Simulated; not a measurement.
# Sr2O7Ag, r2SCAN: a self-consistent calculation at fixed positions

Program: an electronic-structure code (development build), plane waves with its own PAW datasets. The cell is a slab in vacuum. It was generated, and needn't be a real material.

## Input

Lengths are in Å, energies in eV and positions fractional. Keys for the starting density, mixing and convergence are left out.

```yaml
crystal:
  lattice:
    - [5.193415, 0.0, 0.0]
    - [-0.033451, 5.158235, 0.0]
    - [0.0, 0.0, 19.08518916]
  atoms:
    - { symbol: Sr, position: [0.389702, 0.871304, 0.45322514] }
    - { symbol: Sr, position: [0.88338, 0.371963, 0.44537154] }
    - { symbol: O, position: [0.355219, 0.382839, 0.55462847] }
    - { symbol: Ag, position: [0.871177, 0.868314, 0.55311953] }
    - { symbol: O, position: [0.889239, 0.887186, 0.44604075] }
    - { symbol: O, position: [0.375993, 0.375116, 0.45825421] }
    - { symbol: O, position: [0.619779, 0.620207, 0.54277244] }
    - { symbol: O, position: [0.630516, 0.126043, 0.54412799] }
    - { symbol: O, position: [0.165894, 0.142557, 0.54078764] }
    - { symbol: O, position: [0.135279, 0.634253, 0.54171012] }
kpoints:
  mp_grid: { grid: [4, 4, 1], shift: [0.0, 0.0, 0.0] }
magnetization:
  spin_polarized: false
scf:
  occupations: { method: fermi_dirac, width: 0.0617 }
  lower_state_search: "off"
hamiltonian:
  pseudopotentials: { kind: paw }
  xc: r2scan
efield:
  axis: 3
  dipole_correction: true
  amplitude: 0.109
basis:
  ecutwfc: 500
```

## Result

- Free energy: -18677.3917 eV per cell, -1867.7392 eV per atom (its zero depends on the PAW datasets)
- Energy extrapolated to zero smearing: -18677.3295 eV per cell
- Valence electrons: 81
- k-points at the start of the run: 10
- Spin: not polarised

Electrons near each atom are the smooth valence density's integral over a sphere (radii in Å: Sr 1.40, O 0.95, Ag 1.40). The spheres may overlap, only waves up to 11 Å⁻¹ are summed, and the values aren't ionic charges.

| Atom | Electrons |
|---|---|
| Sr 1 | 8.18 |
| Sr 2 | 8.09 |
| O 3 | 5.26 |
| Ag 4 | 19.14 |
| O 5 | 5.62 |
| O 6 | 5.50 |
| O 7 | 5.62 |
| O 8 | 5.59 |
| O 9 | 5.57 |
| O 10 | 5.62 |

Long-wave Fourier components of the smooth valence density, as its integral over the cell times exp(-iG·r), in electrons:

| h k l | d, Å | Re | Im |
|---|---|---|---|
| 0 0 1 | 19.085 | -76.3 | 4.93 |
| 0 0 2 | 9.543 | 63.2 | -9.44 |
| 0 0 3 | 6.362 | -44.3 | 13.1 |
| 1 0 0 | 5.193 | 6.63 | 6.43 |
| 0 1 0 | 5.158 | 7.01 | 7.82 |
| 1 0 1 | 5.011 | -7.78 | -4.40 |
| 1 0 -1 | 5.011 | -4.29 | -7.22 |
| 0 1 1 | 4.980 | -9.08 | -5.38 |
| 0 1 -1 | 4.980 | -4.00 | -9.24 |
| 0 0 4 | 4.771 | 23.1 | -15.3 |
| 1 0 2 | 4.561 | 7.69 | 1.41 |
| 1 0 -2 | 4.561 | 1.11 | 6.82 |
| 0 1 2 | 4.538 | 9.90 | 2.32 |
| 0 1 -2 | 4.538 | 0.53 | 9.43 |

This state isn't known to be the ground state.
